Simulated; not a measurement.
# SrAs6AgTe, a composed functional: a self-consistent calculation at fixed positions

Program: an electronic-structure code (development build), plane waves with its own PAW datasets. The cell is a known structure type with other elements put in, at an estimated volume. It was generated, and needn't be a real material.

## Input

Lengths are in Å, energies in eV and positions fractional. Keys for the starting density, mixing and convergence are left out.

```yaml
crystal:
  lattice:
    - [3.060728, 5.301337, 0.0]
    - [-3.060728, 5.301337, 0.0]
    - [0.0, 0.0, 6.530242]
  atoms:
    - { symbol: Sr, position: [0.0, 0.0, 0.0] }
    - { symbol: As, position: [0.38, 0.625, 0.3111] }
    - { symbol: As, position: [0.995, 0.38, 0.3111] }
    - { symbol: As, position: [0.625, 0.995, 0.3111] }
    - { symbol: As, position: [0.995, 0.625, 0.6889] }
    - { symbol: As, position: [0.625, 0.38, 0.6889] }
    - { symbol: As, position: [0.38, 0.995, 0.6889] }
    - { symbol: Ag, position: [0.6667, 0.6666, 0.5] }
    - { symbol: Te, position: [0.3333, 0.3334, 0.5] }
kpoints:
  mp_grid: { grid: [2, 2, 2], shift: [0, 0, 0] }
magnetization:
  spin_polarized: false
scf:
  occupations: { method: fermi_dirac, width: 0.0661 }
hamiltonian:
  pseudopotentials: { kind: paw }
  xc:
    exchange: pbe
    correlation: pbe
    exx: { coeff: 0.261, omega: 0.324 }
basis:
  ecutwfc: 420
```

## Result

The hybrid ran on the mesh above. Its free energy and density were then corrected to a 4×4×3 mesh, by adding the change that a PBE run showed between the two meshes.

- Free energy: -47255.6865 eV per cell, -5250.6318 eV per atom (its zero depends on the PAW datasets)
- Valence electrons: 135
- k-points at the start of the run: 6
- Spin: not polarised

Electrons near each atom are the smooth valence density's integral over a sphere (radii in Å: Sr 1.40, As 1.40, Ag 1.40, Te 1.40). The spheres may overlap, only waves up to 11 Å⁻¹ are summed, and the values aren't ionic charges.

| Atom | Electrons |
|---|---|
| Sr 1 | 8.06 |
| As 2 | 14.40 |
| As 3 | 14.40 |
| As 4 | 14.40 |
| As 5 | 14.40 |
| As 6 | 14.40 |
| As 7 | 14.40 |
| Ag 8 | 19.38 |
| Te 9 | 15.27 |

Long-wave Fourier components of the smooth valence density, as its integral over the cell times exp(-iG·r), in electrons:

| h k l | d, Å | Re | Im |
|---|---|---|---|
| 0 0 1 | 6.530 | -53.5 | 0.00 |
| 1 0 0 | 5.301 | -18.6 | 4.26 |
| 1 1 0 | 5.301 | -18.6 | -4.26 |
| 0 1 0 | 5.301 | -18.6 | 4.26 |
| 1 0 1 | 4.116 | 23.3 | -3.39 |
| 1 0 -1 | 4.116 | 23.3 | -3.39 |
| 1 1 1 | 4.116 | 23.3 | 3.39 |
| 1 1 -1 | 4.116 | 23.3 | 3.39 |
| 0 1 1 | 4.116 | 23.3 | -3.39 |
| 0 1 -1 | 4.116 | 23.3 | -3.39 |
| 0 0 2 | 3.265 | -17.5 | 0.00 |
| 2 1 0 | 3.061 | -1.64 | 0.00 |
| 1 2 0 | 3.061 | -1.64 | 0.00 |
| 1 -1 0 | 3.061 | -1.64 | 0.00 |

This state isn't known to be the ground state.
